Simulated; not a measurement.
# Rb2F6Si, PBE: a self-consistent calculation at fixed positions

Program: an electronic-structure code (development build), plane waves with its own PAW datasets. The cell is a known structure type with other elements put in, then strained and with its atoms displaced. It was generated, and needn't be a real material.

## Input

Lengths are in Å, energies in eV and positions fractional. Keys for the starting density, mixing and convergence are left out.

```yaml
crystal:
  lattice:
    - [5.655069, 0.000238, -0.040982]
    - [-2.827328, 4.905836, 0.033281]
    - [-0.03373, 0.012155, 4.69692]
  atoms:
    - { symbol: Rb, position: [0.297765, 0.652369, 0.688165] }
    - { symbol: Rb, position: [0.624303, 0.328557, 0.244917] }
    - { symbol: F, position: [0.121532, 0.845138, 0.250758] }
    - { symbol: F, position: [0.11912, 0.288987, 0.239456] }
    - { symbol: F, position: [0.666961, 0.813804, 0.231864] }
    - { symbol: F, position: [0.875895, 0.13667, 0.729563] }
    - { symbol: F, position: [0.269979, 0.176063, 0.810246] }
    - { symbol: F, position: [0.831346, 0.681011, 0.749365] }
    - { symbol: Si, position: [0.002913, 0.998454, 0.977078] }
kpoints:
  mp_grid: { grid: [4, 4, 4], shift: [0.5, 0.5, 0.5] }
magnetization:
  spin_polarized: false
scf:
  occupations: { method: fermi_dirac }
  lower_state_search: "off"
hamiltonian:
  pseudopotentials: { kind: paw }
  xc: pbe
basis:
  ecutwfc: 420
```

## Result

- Free energy: -12029.6046 eV per cell, -1336.6227 eV per atom (its zero depends on the PAW datasets)
- Energy extrapolated to zero smearing: -12029.6046 eV per cell
- Valence electrons: 64
- k-points at the start of the run: 32
- Spin: not polarised

Electrons near each atom are the smooth valence density's integral over a sphere (radii in Å: Rb 1.40, F 0.96, Si 1.40). The spheres may overlap, only waves up to 11 Å⁻¹ are summed, and the values aren't ionic charges.

| Atom | Electrons |
|---|---|
| Rb 1 | 7.50 |
| Rb 2 | 7.51 |
| F 3 | 6.72 |
| F 4 | 6.72 |
| F 5 | 6.68 |
| F 6 | 6.77 |
| F 7 | 6.88 |
| F 8 | 6.71 |
| Si 9 | 6.12 |

Long-wave Fourier components of the smooth valence density, as its integral over the cell times exp(-iG·r), in electrons:

| h k l | d, Å | Re | Im |
|---|---|---|---|
| 0 1 0 | 4.906 | 4.32 | -0.10 |
| 1 0 0 | 4.900 | 8.76 | -1.07 |
| 1 -1 0 | 4.899 | 11.0 | 1.03 |
| 0 0 1 | 4.697 | 2.43 | -0.77 |
| 1 -1 -1 | 3.416 | 6.88 | -3.60 |
| 1 0 -1 | 3.407 | -0.31 | -3.57 |
| 0 1 1 | 3.401 | 3.13 | -3.32 |
| 0 1 -1 | 3.384 | 2.16 | -2.29 |
| 1 0 1 | 3.374 | 1.50 | 2.46 |
| 1 -1 1 | 3.365 | 2.33 | -1.68 |
| 1 1 0 | 2.831 | -1.54 | -1.96 |
| 1 -2 0 | 2.831 | -1.31 | 3.59 |
| 2 -1 0 | 2.827 | 1.01 | 2.43 |
| 0 2 0 | 2.453 | -18.5 | -2.50 |

This state isn't known to be the ground state.
